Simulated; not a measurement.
# Mg2, r2SCAN: a self-consistent calculation at fixed positions

Program: an electronic-structure code (development build), plane waves with its own PAW datasets. The system is an isolated atom, molecule or cluster in a periodic box.

## Input

Lengths are in Å, energies in eV and positions fractional. Keys for the starting density, mixing and convergence are left out.

```yaml
crystal:
  lattice:
    - [9.944103, 0.0, 0.0]
    - [0.0, 13.959097, 0.0]
    - [0.0, 0.0, 11.105533]
  atoms:
    - { symbol: Mg, position: [0.259717, 0.505635, 0.89906] }
    - { symbol: Mg, position: [0.181816, 0.658966, 0.74182] }
kpoints:
  mp_grid: { grid: [1, 1, 1], shift: [0.0, 0.0, 0.0] }
magnetization:
  spin_polarized: false
scf:
  occupations: { method: gaussian, width: 0.0533 }
  lower_state_search: "off"
hamiltonian:
  pseudopotentials: { kind: paw }
  xc: r2scan
basis:
  ecutwfc: 500
```

## Result

- Free energy: -3849.3069 eV per cell, -1924.6534 eV per atom (its zero depends on the PAW datasets)
- Energy extrapolated to zero smearing: -3849.3069 eV per cell
- Valence electrons: 20
- k-points at the start of the run: 1
- Spin: not polarised

Electrons near each atom are the smooth valence density's integral over a sphere (radii in Å: Mg 1.40). The spheres may overlap, only waves up to 11 Å⁻¹ are summed, and the values aren't ionic charges.

| Atom | Electrons |
|---|---|
| Mg 1 | 8.74 |
| Mg 2 | 8.74 |

Long-wave Fourier components of the smooth valence density, as its integral over the cell times exp(-iG·r), in electrons:

| h k l | d, Å | Re | Im |
|---|---|---|---|
| 0 1 0 | 13.959 | -15.0 | 8.51 |
| 0 0 1 | 11.105 | 7.23 | 15.3 |
| 1 0 0 | 9.944 | 3.37 | -18.2 |
| 0 1 1 | 8.691 | -15.4 | -10.8 |
| 0 1 -1 | 8.691 | 0.77 | 10.3 |
| 1 1 0 | 8.099 | 5.92 | 17.1 |
| 1 -1 0 | 8.099 | -8.92 | 10.6 |
| 1 0 1 | 7.408 | 13.1 | -3.46 |
| 1 0 -1 | 7.408 | -14.4 | -10.4 |
| 0 2 0 | 6.979 | 5.26 | -8.84 |
| 1 1 1 | 6.544 | -12.4 | 12.2 |
| 1 1 -1 | 6.544 | 13.3 | 1.46 |
| 1 -1 1 | 6.544 | -5.85 | -1.54 |
| 1 -1 -1 | 6.544 | 7.27 | 16.0 |

This state isn't known to be the ground state.
